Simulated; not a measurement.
# Se2MoAg, r2SCAN: a self-consistent calculation at fixed positions

Program: an electronic-structure code (development build), plane waves with its own PAW datasets. The cell is a known structure type with other elements put in, at an estimated volume. It was generated, and needn't be a real material.

## Input

Lengths are in Å, energies in eV and positions fractional. Keys for the starting density, mixing and convergence are left out.

```yaml
crystal:
  lattice:
    - [3.847094, 0.0, 0.0]
    - [-1.923547, 3.331684, 0.0]
    - [-1.923547, 1.110561, 6.780563]
  atoms:
    - { symbol: Se, position: [0.0, 0.0, 0.0] }
    - { symbol: Se, position: [0.13, 0.87, 0.39] }
    - { symbol: Mo, position: [0.74, 0.26, 0.22] }
    - { symbol: Ag, position: [0.26, 0.74, 0.78] }
kpoints:
  mp_grid: { grid: [6, 6, 3], shift: [0.0, 0.0, 0.5] }
magnetization:
  spin_polarized: false
scf:
  occupations: { method: fermi_dirac, width: 0.0171 }
  lower_state_search: "off"
hamiltonian:
  pseudopotentials: { kind: paw }
  xc: r2scan
basis:
  ecutwfc: 500
```

## Result

- Free energy: -23527.2808 eV per cell, -5881.8202 eV per atom (its zero depends on the PAW datasets)
- Energy extrapolated to zero smearing: -23527.2799 eV per cell
- Valence electrons: 65
- k-points at the start of the run: 34
- Spin: not polarised

Electrons near each atom are the smooth valence density's integral over a sphere (radii in Å: Se 1.40, Mo 1.40, Ag 1.40). The spheres may overlap, only waves up to 11 Å⁻¹ are summed, and the values aren't ionic charges.

| Atom | Electrons |
|---|---|
| Se 1 | 15.28 |
| Se 2 | 15.37 |
| Mo 3 | 12.68 |
| Ag 4 | 18.04 |

Long-wave Fourier components of the smooth valence density, as its integral over the cell times exp(-iG·r), in electrons:

| h k l | d, Å | Re | Im |
|---|---|---|---|
| 0 0 1 | 6.781 | 8.85 | -4.29 |
| 0 0 2 | 3.390 | -6.85 | 13.4 |
| 0 1 0 | 3.288 | 18.0 | 13.4 |
| 1 0 0 | 3.288 | 18.0 | -13.4 |
| 1 -1 -1 | 3.288 | 18.0 | 13.3 |
| 0 1 1 | 3.166 | -10.6 | -10.6 |
| 1 0 -1 | 3.166 | -10.6 | 10.6 |
| 1 -1 0 | 3.166 | -10.6 | -10.6 |
| 1 -1 -2 | 2.787 | 18.5 | -0.08 |
| 0 1 -1 | 2.787 | 18.5 | -0.08 |
| 1 0 1 | 2.787 | 18.5 | 0.08 |
| 0 1 2 | 2.578 | -1.43 | 3.34 |
| 1 0 -2 | 2.578 | -1.43 | -3.34 |
| 1 -1 1 | 2.578 | -1.43 | 3.35 |

This state isn't known to be the ground state.
